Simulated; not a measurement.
# P4Si2Mg2, r2SCAN: a self-consistent calculation at fixed positions

Program: an electronic-structure code (development build), plane waves with its own PAW datasets. The cell is strained, with displaced atoms. It was generated, and needn't be a real material.

## Input

Lengths are in Å, energies in eV and positions fractional. Keys for the starting density, mixing and convergence are left out.

```yaml
crystal:
  lattice:
    - [-0.125223, 5.815178, -0.090613]
    - [5.735659, -0.125223, -0.028887]
    - [2.830675, 2.924833, -5.043976]
  atoms:
    - { symbol: P, position: [0.674655, 0.124294, 0.247541] }
    - { symbol: P, position: [0.88083, 0.931427, 0.744483] }
    - { symbol: P, position: [0.072703, 0.6305, 0.252377] }
    - { symbol: P, position: [0.371583, 0.317695, 0.756255] }
    - { symbol: Si, position: [0.009467, 0.002705, 0.001648] }
    - { symbol: Si, position: [0.752805, 0.238707, 0.493521] }
    - { symbol: Mg, position: [0.247466, 0.754703, 0.497163] }
    - { symbol: Mg, position: [0.490295, 0.498598, 0.006423] }
kpoints:
  mp_grid: { grid: [4, 4, 4], shift: [0.0, 0.5, 0.0] }
magnetization:
  spin_polarized: false
scf:
  occupations: { method: fermi_dirac }
  lower_state_search: "off"
hamiltonian:
  pseudopotentials: { kind: paw }
  xc: r2scan
basis:
  ecutwfc: 500
```

## Result

- Free energy: -8171.4728 eV per cell, -1021.4341 eV per atom (its zero depends on the PAW datasets)
- Energy extrapolated to zero smearing: -8171.4728 eV per cell
- Valence electrons: 48
- k-points at the start of the run: 32
- Spin: not polarised

Electrons near each atom are the smooth valence density's integral over a sphere (radii in Å: P 1.39, Si 1.40, Mg 1.40). The spheres may overlap, only waves up to 11 Å⁻¹ are summed, and the values aren't ionic charges.

| Atom | Electrons |
|---|---|
| P 1 | 4.83 |
| P 2 | 4.75 |
| P 3 | 4.81 |
| P 4 | 4.84 |
| Si 5 | 3.87 |
| Si 6 | 3.76 |
| Mg 7 | 8.99 |
| Mg 8 | 8.95 |

Long-wave Fourier components of the smooth valence density, as the integral over the cell of the density times exp(-iG·r), in electrons:

| h k l | d, Å | Re | Im |
|---|---|---|---|
| 1 0 1 | 5.090 | -4.78 | 4.12 |
| 0 1 1 | 4.992 | -4.65 | -4.46 |
| 0 0 1 | 4.982 | 0.02 | -0.59 |
| 1 0 0 | 4.950 | -4.15 | -5.27 |
| 0 1 0 | 4.944 | -3.77 | 4.31 |
| 1 -1 0 | 4.172 | 0.03 | -0.06 |
| 1 1 1 | 3.994 | 0.11 | -0.15 |
| 1 -1 1 | 3.222 | 17.0 | 8.61 |
| 1 -1 -1 | 3.175 | 16.9 | -7.32 |
| 1 1 2 | 3.162 | 16.7 | -7.86 |
| 1 1 0 | 3.072 | 16.4 | 7.70 |
| 1 0 2 | 2.924 | -6.43 | -6.95 |
| 2 0 1 | 2.904 | 9.53 | 0.80 |
| 0 1 2 | 2.888 | -6.79 | 7.20 |

This state isn't known to be the ground state.
